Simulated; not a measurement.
# N2H2Te4, PBE: a self-consistent calculation at fixed positions

Program: an electronic-structure code (development build), plane waves with its own PAW datasets. The cell is a known structure type with other elements put in, then strained and with its atoms displaced. It was generated, and needn't be a real material.

## Input

Lengths are in Å, energies in eV and positions fractional. Keys for the starting density, mixing and convergence are left out.

```yaml
crystal:
  lattice:
    - [4.629798, -0.024928, -0.046165]
    - [-0.021498, 4.029546, -0.017243]
    - [-0.062315, -0.029044, 6.620263]
  atoms:
    - { symbol: "N", position: [0.986314, 0.983506, 0.003417] }
    - { symbol: "N", position: [0.00655, 0.011272, 0.502056] }
    - { symbol: H, position: [0.49689, 0.479547, 0.981798] }
    - { symbol: H, position: [0.513377, 0.519358, 0.503846] }
    - { symbol: Te, position: [0.646505, 0.000501, 0.245764] }
    - { symbol: Te, position: [0.382878, 0.010368, 0.752586] }
    - { symbol: Te, position: [0.124921, 0.518556, 0.261557] }
    - { symbol: Te, position: [0.879413, 0.500028, 0.742349] }
kpoints:
  mp_grid: { grid: [4, 5, 3], shift: [0.0, 0.0, 0.0] }
magnetization:
  spin_polarized: false
scf:
  occupations: { method: fermi_dirac }
  lower_state_search: "off"
hamiltonian:
  pseudopotentials: { kind: paw }
  xc: pbe
basis:
  ecutwfc: 420
```

## Result

- Free energy: -28709.8886 eV per cell, -3588.7361 eV per atom (its zero depends on the PAW datasets)
- Energy extrapolated to zero smearing: -28709.8331 eV per cell
- Valence electrons: 76
- k-points at the start of the run: 31
- Spin: not polarised

Electrons near each atom are the smooth valence density's integral over a sphere (radii in Å: N 1.02, H 0.66, Te 1.40). The spheres may overlap, only waves up to 11 Å⁻¹ are summed, and the values aren't ionic charges.

| Atom | Electrons |
|---|---|
| N 1 | 4.52 |
| N 2 | 4.55 |
| H 3 | 0.53 |
| H 4 | 0.54 |
| Te 5 | 14.02 |
| Te 6 | 13.97 |
| Te 7 | 13.90 |
| Te 8 | 13.90 |

Long-wave Fourier components of the smooth valence density, as its integral over the cell times exp(-iG·r), in electrons:

| h k l | d, Å | Re | Im |
|---|---|---|---|
| 0 0 1 | 6.619 | -1.08 | 0.12 |
| 1 0 0 | 4.629 | 7.79 | 1.53 |
| 0 1 0 | 4.029 | 6.47 | 0.67 |
| 1 0 -1 | 3.829 | -2.14 | 2.15 |
| 1 0 1 | 3.759 | -0.40 | -0.71 |
| 0 1 -1 | 3.455 | -0.17 | 0.57 |
| 0 1 1 | 3.428 | 3.54 | 0.14 |
| 0 0 2 | 3.310 | -31.5 | 0.17 |
| 1 -1 0 | 3.056 | -18.4 | 0.06 |
| 1 1 0 | 3.023 | -17.6 | 2.76 |
| 1 -1 -1 | 2.781 | -23.8 | -0.05 |
| 1 1 -1 | 2.770 | -24.5 | 3.45 |
| 1 -1 1 | 2.768 | 24.8 | -0.47 |
| 1 1 1 | 2.730 | 25.0 | -1.39 |

This state isn't known to be the ground state.
